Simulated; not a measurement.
# AgIn, HSE06: a self-consistent calculation at fixed positions

Program: an electronic-structure code (development build), plane waves with its own PAW datasets. The cell is a known structure type with other elements put in, at an estimated volume. It was generated, and needn't be a real material.

## Input

Lengths are in Å, energies in eV and positions fractional. Keys for the starting density, mixing and convergence are left out.

```yaml
crystal:
  lattice:
    - [1.703069, 2.949795, 0.0]
    - [-1.703069, 2.949795, 0.0]
    - [0.0, -1.96653, 4.149087]
  atoms:
    - { symbol: Ag, position: [0.0, 0.0, 0.0] }
    - { symbol: In, position: [0.5, 0.5, 0.5] }
kpoints:
  mp_grid: { grid: [4, 4, 3], shift: [0, 0, 0] }
magnetization:
  spin_polarized: false
scf:
  occupations: { method: fermi_dirac }
hamiltonian:
  pseudopotentials: { kind: paw }
  xc: hse06
basis:
  ecutwfc: 420
```

## Result

The hybrid ran on the mesh above. Its free energy and density were then corrected to a 6×6×4 mesh, by adding the change that a PBE run showed between the two meshes.

- Free energy: -13195.3815 eV per cell, -6597.6908 eV per atom (its zero depends on the PAW datasets)
- Valence electrons: 32
- k-points at the start of the run: 17
- Spin: not polarised

Electrons near each atom are the smooth valence density's integral over a sphere (radii in Å: Ag 1.40, In 1.40). The spheres may overlap, only waves up to 11 Å⁻¹ are summed, and the values aren't ionic charges.

| Atom | Electrons |
|---|---|
| Ag 1 | 18.12 |
| In 2 | 11.47 |

Long-wave Fourier components of the smooth valence density, as its integral over the cell times exp(-iG·r), in electrons:

| h k l | d, Å | Re | Im |
|---|---|---|---|
| 0 0 1 | 4.149 | 5.71 | 0.00 |
| 0 1 0 | 2.870 | 4.97 | 0.00 |
| 1 0 0 | 2.870 | 4.97 | 0.00 |
| 1 1 -1 | 2.870 | 4.97 | 0.00 |
| 0 1 -1 | 2.666 | 18.2 | 0.00 |
| 1 0 -1 | 2.666 | 18.2 | 0.00 |
| 1 1 0 | 2.666 | 18.2 | 0.00 |
| 0 1 1 | 2.141 | 14.3 | 0.00 |
| 1 0 1 | 2.141 | 14.3 | 0.00 |
| 1 1 -2 | 2.141 | 14.4 | 0.00 |
| 0 0 2 | 2.075 | 13.8 | 0.00 |
| 0 1 -2 | 1.903 | 3.37 | 0.00 |
| 1 0 -2 | 1.903 | 3.37 | 0.00 |
| 1 1 1 | 1.903 | 3.37 | 0.00 |

This state isn't known to be the ground state.
